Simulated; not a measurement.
# Cd2Ge2Ca4S8, a composed functional: a self-consistent calculation at fixed positions

Program: an electronic-structure code (development build), plane waves with its own PAW datasets. The cell is a known structure type with other elements put in, at an estimated volume. It was generated, and needn't be a real material.

## Input

Lengths are in Å, energies in eV and positions fractional. Keys for the starting density, mixing and convergence are left out.

```yaml
crystal:
  lattice:
    - [8.224058, 0.0, 0.0]
    - [0.0, 7.280631, 0.0]
    - [0.0, 0.0, 6.769378]
  atoms:
    - { symbol: Cd, position: [0.0, 0.85255, 0.37172] }
    - { symbol: Cd, position: [0.5, 0.14745, 0.87172] }
    - { symbol: Ge, position: [0.5, 0.82613, 0.37507] }
    - { symbol: Ge, position: [0.0, 0.17387, 0.87507] }
    - { symbol: Ca, position: [0.7546, 0.6689, 0.877] }
    - { symbol: Ca, position: [0.7454, 0.3311, 0.377] }
    - { symbol: Ca, position: [0.2454, 0.6689, 0.877] }
    - { symbol: Ca, position: [0.2546, 0.3311, 0.377] }
    - { symbol: S, position: [0.0, 0.86589, 0.77174] }
    - { symbol: S, position: [0.5, 0.13411, 0.27174] }
    - { symbol: S, position: [0.72929, 0.66872, 0.25376] }
    - { symbol: S, position: [0.77071, 0.33128, 0.75376] }
    - { symbol: S, position: [0.27071, 0.66872, 0.25376] }
    - { symbol: S, position: [0.22929, 0.33128, 0.75376] }
    - { symbol: S, position: [0.5, 0.80719, 0.72108] }
    - { symbol: S, position: [0.0, 0.19281, 0.22108] }
kpoints:
  mp_grid: { grid: [3, 3, 3], shift: [0.5, 0.5, 0.0] }
magnetization:
  spin_polarized: false
scf:
  occupations: { method: fermi_dirac, width: 0.0581 }
  lower_state_search: "off"
hamiltonian:
  pseudopotentials: { kind: paw }
  xc: { exchange: { rpw86: 0.68, rpbe: 0.32 }, correlation: pbe }
basis:
  ecutwfc: 420
```

## Result

- Free energy: -39857.0938 eV per cell, -2491.0684 eV per atom (its zero depends on the PAW datasets)
- Energy extrapolated to zero smearing: -39857.0883 eV per cell
- Valence electrons: 156
- k-points at the start of the run: 8
- Spin: not polarised

Electrons near each atom are the smooth valence density's integral over a sphere (radii in Å: Cd 1.40, Ge 1.40, Ca 1.40, S 1.32). The spheres may overlap, only waves up to 11 Å⁻¹ are summed, and the values aren't ionic charges.

| Atom | Electrons |
|---|---|
| Cd 1 | 18.57 |
| Cd 2 | 18.57 |
| Ge 3 | 13.05 |
| Ge 4 | 13.05 |
| Ca 5 | 8.68 |
| Ca 6 | 8.68 |
| Ca 7 | 8.68 |
| Ca 8 | 8.68 |
| S 9 | 5.45 |
| S 10 | 5.45 |
| S 11 | 5.45 |
| S 12 | 5.45 |
| S 13 | 5.45 |
| S 14 | 5.45 |
| S 15 | 5.46 |
| S 16 | 5.46 |

Long-wave Fourier components of the smooth valence density, as its integral over the cell times exp(-iG·r), in electrons:

| h k l | d, Å | Re | Im |
|---|---|---|---|
| 0 1 0 | 7.281 | 17.3 | 0.00 |
| 1 1 0 | 5.451 | 0.00 | 3.05 |
| 1 -1 0 | 5.451 | 0.00 | -3.05 |
| 1 0 1 | 5.226 | -3.14 | -4.71 |
| 1 0 -1 | 5.226 | -3.14 | 4.71 |
| 0 1 1 | 4.958 | 16.3 | -15.3 |
| 0 1 -1 | 4.958 | -16.3 | -15.3 |
| 1 1 1 | 4.246 | -5.06 | -5.30 |
| 1 1 -1 | 4.246 | -5.06 | 5.30 |
| 1 -1 1 | 4.246 | -5.06 | -5.30 |
| 1 -1 -1 | 4.246 | -5.06 | 5.30 |
| 2 0 0 | 4.112 | 26.3 | 0.00 |
| 0 2 0 | 3.640 | -47.9 | 0.00 |
| 2 1 0 | 3.580 | 53.8 | 0.00 |

This state isn't known to be the ground state.
